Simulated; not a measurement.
# FeSc3C4, PBE: a self-consistent calculation at fixed positions

Program: an electronic-structure code (development build), plane waves with its own PAW datasets. The cell is disordered. It was generated, and needn't be a real material.

## Input

Lengths are in Å, energies in eV and positions fractional. Keys for the starting density, mixing and convergence are left out.

```yaml
crystal:
  lattice:
    - [4.74386, -0.030761, 0.707925]
    - [-0.182954, 4.534173, -0.901691]
    - [0.987087, -0.668984, 4.632078]
  atoms:
    - { symbol: Fe, position: [0.523664, 0.024703, 0.95672] }
    - { symbol: Sc, position: [0.057626, 0.952238, 0.566002] }
    - { symbol: Sc, position: [0.32961, 0.511538, 0.669292] }
    - { symbol: Sc, position: [0.820856, 0.509241, 0.159935] }
    - { symbol: C, position: [0.410612, 0.672533, 0.128249] }
    - { symbol: C, position: [0.788052, 0.003127, 0.198919] }
    - { symbol: C, position: [0.103475, 0.185269, 0.21333] }
    - { symbol: C, position: [0.720703, 0.327126, 0.711731] }
kpoints:
  mp_grid: { grid: [4, 4, 4], shift: [0.0, 0.5, 0.5] }
magnetization:
  spin_polarized: false
scf:
  occupations: { method: fermi_dirac }
  lower_state_search: "off"
hamiltonian:
  pseudopotentials: { kind: paw }
  xc: pbe
basis:
  ecutwfc: 420
```

## Result

- Free energy: -11884.3854 eV per cell, -1485.5482 eV per atom (its zero depends on the PAW datasets)
- Energy extrapolated to zero smearing: -11884.2823 eV per cell
- Valence electrons: 65
- k-points at the start of the run: 32
- Spin: not polarised

Electrons near each atom are the smooth valence density's integral over a sphere (radii in Å: Fe 1.40, Sc 1.40, C 1.06). The spheres may overlap, only waves up to 11 Å⁻¹ are summed, and the values aren't ionic charges.

| Atom | Electrons |
|---|---|
| Fe 1 | 16.36 |
| Sc 2 | 10.02 |
| Sc 3 | 9.95 |
| Sc 4 | 10.18 |
| C 5 | 3.64 |
| C 6 | 3.69 |
| C 7 | 3.73 |
| C 8 | 3.60 |

Long-wave Fourier components of the smooth valence density, as its integral over the cell times exp(-iG·r), in electrons:

| h k l | d, Å | Re | Im |
|---|---|---|---|
| 1 0 0 | 4.492 | -6.18 | 1.89 |
| 0 1 0 | 4.356 | 6.16 | -1.50 |
| 0 0 1 | 4.234 | 9.00 | 1.91 |
| 1 0 1 | 3.801 | -6.84 | 1.77 |
| 0 1 -1 | 3.708 | 4.44 | -4.22 |
| 1 -1 1 | 3.315 | -20.6 | -0.32 |
| 1 1 0 | 3.204 | 0.38 | 0.77 |
| 1 -1 0 | 3.055 | -5.70 | 0.37 |
| 1 0 -1 | 2.658 | -19.8 | 14.0 |
| 0 1 1 | 2.633 | 6.08 | 0.08 |
| 1 1 1 | 2.558 | -25.5 | 3.15 |
| 1 1 -1 | 2.551 | -7.68 | -6.84 |
| 2 0 1 | 2.346 | 7.83 | 4.79 |
| 1 -1 2 | 2.316 | -6.50 | -11.7 |

This state isn't known to be the ground state.
